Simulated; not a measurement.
# Li2P2H4O4, a composed functional: a self-consistent calculation at fixed positions

Program: an electronic-structure code (development build), plane waves with its own PAW datasets. The cell is strained, with displaced atoms. It was generated, and needn't be a real material.

## Input

Lengths are in Å, energies in eV and positions fractional. Keys for the starting density, mixing and convergence are left out.

```yaml
crystal:
  lattice:
    - [0.014687, 5.110022, -0.059558]
    - [4.751834, -2.542075, 0.039639]
    - [2.072615, 0.075355, -6.56743]
  atoms:
    - { symbol: Li, position: [0.274025, 0.008701, 0.993243] }
    - { symbol: Li, position: [0.734783, 0.989971, 0.99472] }
    - { symbol: P, position: [0.810751, 0.613513, 0.727342] }
    - { symbol: P, position: [0.198363, 0.381012, 0.271907] }
    - { symbol: H, position: [0.678402, 0.695042, 0.565129] }
    - { symbol: H, position: [0.988866, 0.337531, 0.419648] }
    - { symbol: H, position: [0.351408, 0.336913, 0.420589] }
    - { symbol: H, position: [0.0339, 0.686559, 0.591122] }
    - { symbol: O, position: [0.910193, 0.828211, 0.871172] }
    - { symbol: O, position: [0.078069, 0.172371, 0.14657] }
    - { symbol: O, position: [0.651279, 0.28535, 0.850843] }
    - { symbol: O, position: [0.361584, 0.709611, 0.163848] }
kpoints:
  mp_grid: { grid: [4, 4, 3], shift: [0.0, 0.5, 0.0] }
magnetization:
  spin_polarized: false
scf:
  occupations: { method: fermi_dirac, width: 0.04 }
  lower_state_search: "off"
hamiltonian:
  pseudopotentials: { kind: paw }
  xc:
    exchange: { pbe: { weight: 1.0, kappa: 0.634, mu: 0.1759 } }
    correlation: pbesol
basis:
  ecutwfc: 420
```

## Result

- Free energy: -4233.4119 eV per cell, -352.7843 eV per atom (its zero depends on the PAW datasets)
- Energy extrapolated to zero smearing: -4233.4119 eV per cell
- Valence electrons: 44
- k-points at the start of the run: 24
- Spin: not polarised

Electrons near each atom are the smooth valence density's integral over a sphere (radii in Å: Li 1.40, P 1.39, H 0.66, O 0.95). The spheres may overlap, only waves up to 11 Å⁻¹ are summed, and the values aren't ionic charges.

| Atom | Electrons |
|---|---|
| Li 1 | 3.65 |
| Li 2 | 3.95 |
| P 3 | 7.25 |
| P 4 | 7.99 |
| H 5 | 0.77 |
| H 6 | 0.83 |
| H 7 | 0.82 |
| H 8 | 0.86 |
| O 9 | 5.78 |
| O 10 | 5.88 |
| O 11 | 5.87 |
| O 12 | 5.89 |

Long-wave Fourier components of the smooth valence density, as its integral over the cell times exp(-iG·r), in electrons:

| h k l | d, Å | Re | Im |
|---|---|---|---|
| 0 0 1 | 6.570 | 14.7 | -0.59 |
| 0 1 0 | 4.542 | 1.24 | 0.02 |
| 1 -1 0 | 4.455 | 4.97 | 0.70 |
| 1 0 0 | 4.450 | 4.97 | 0.53 |
| 0 1 1 | 4.402 | 4.56 | 0.24 |
| 1 0 1 | 4.006 | -15.2 | 1.16 |
| 1 -1 -1 | 3.927 | -15.2 | 0.53 |
| 1 -1 1 | 3.487 | 15.8 | -0.73 |
| 1 0 -1 | 3.430 | 15.2 | 0.67 |
| 0 1 -1 | 3.303 | 9.63 | -0.35 |
| 0 0 2 | 3.285 | -3.38 | 0.84 |
| 0 1 2 | 3.146 | 8.91 | 0.52 |
| 1 0 2 | 2.881 | -9.38 | 0.90 |
| 1 -1 -2 | 2.821 | -8.83 | -0.99 |

This state isn't known to be the ground state.
